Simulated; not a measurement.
# Ba2O6MnW, PBE +U: a self-consistent calculation at fixed positions

Program: an electronic-structure code (development build), plane waves with its own PAW datasets. The cell matches entry 1528638 of the Crystallography Open Database, at 0.979 times its volume per atom.

## Input

Lengths are in Å, energies in eV and positions fractional. Keys for the starting density, mixing and convergence are left out.

```yaml
crystal:
  lattice:
    - [0.0, 4.06707569, 4.06707569]
    - [4.06707569, 0.0, 4.06707569]
    - [4.06707569, 4.06707569, 0.0]
  atoms:
    - { symbol: Ba, position: [0.25, 0.25, 0.25] }
    - { symbol: Ba, position: [0.75, 0.75, 0.75] }
    - { symbol: O, position: [0.75, 0.25, 0.25] }
    - { symbol: O, position: [0.25, 0.75, 0.25] }
    - { symbol: O, position: [0.25, 0.75, 0.75] }
    - { symbol: O, position: [0.75, 0.25, 0.75] }
    - { symbol: O, position: [0.25, 0.25, 0.75] }
    - { symbol: O, position: [0.75, 0.75, 0.25] }
    - { symbol: Mn, position: [0.0, 0.0, 0.0], spin: -1.0 }
    - { symbol: W, position: [0.5, 0.5, 0.5], spin: 0.49 }
kpoints:
  mp_grid: { grid: [4, 4, 4], shift: [0.0, 0.0, 0.0] }
magnetization:
  spin_polarized: true
scf:
  occupations: { method: fermi_dirac, width: 0.0928 }
hamiltonian:
  pseudopotentials: { kind: paw }
  xc: pbe
  hubbard:
    projectors: all-electron-ortho-atomic
    sites: [{ species: Mn, l: d, u_eff: 2.27 }]
basis:
  ecutwfc: 420
```

## Result

- Free energy: -29595.3804 eV per cell, -2959.5380 eV per atom (its zero depends on the PAW datasets)
- Valence electrons: 85
- Spin: collinear
- Total spin moment of the cell: about -4.5 μB

Electrons near each atom are the smooth valence density's integral over a sphere (radii in Å: Ba 1.40, O 0.95, Mn 1.40, W 1.40). The spheres may overlap, only waves up to 11 Å⁻¹ are summed, and the values aren't ionic charges. The spin moments are the program's own, from other spheres that don't overlap.

| Atom | Electrons | Spin moment, μB |
|---|---|---|
| Ba 1 | 7.42 | 0.00 |
| Ba 2 | 7.42 | 0.00 |
| O 3 | 5.70 | -0.02 |
| O 4 | 5.70 | -0.02 |
| O 5 | 5.70 | -0.02 |
| O 6 | 5.70 | -0.02 |
| O 7 | 5.70 | -0.02 |
| O 8 | 5.70 | -0.02 |
| Mn 9 | 14.79 | -3.80 |
| W 10 | 12.71 | 0.00 |

Eigenvalues of the Hubbard occupation matrices (spin up; spin down):

- Mn 9 3d: 0.07 0.07 0.07 0.14 0.14; 0.91 0.91 0.98 0.98 0.98

Long-wave Fourier components of the smooth valence density, as the integral over the cell of the density times exp(-iG·r), in electrons:

| h k l | d, Å | Re | Im |
|---|---|---|---|
| 0 0 1 | 4.696 | 2.32 | 0.00 |
| 0 1 0 | 4.696 | 2.32 | 0.00 |
| 1 0 0 | 4.696 | 2.32 | 0.00 |
| 1 1 1 | 4.696 | 2.32 | 0.00 |
| 0 1 1 | 4.067 | 20.9 | 0.00 |
| 1 0 1 | 4.067 | 20.9 | 0.00 |
| 1 1 0 | 4.067 | 20.9 | 0.00 |
| 1 2 1 | 2.876 | 14.4 | 0.00 |
| 2 1 1 | 2.876 | 14.4 | 0.00 |
| 0 1 -1 | 2.876 | 14.4 | 0.00 |
| 1 0 -1 | 2.876 | 14.4 | 0.00 |
| 1 1 2 | 2.876 | 14.4 | 0.00 |
| 1 -1 0 | 2.876 | 14.4 | 0.00 |
| 1 1 -1 | 2.453 | 3.53 | 0.00 |

This state isn't known to be the ground state.
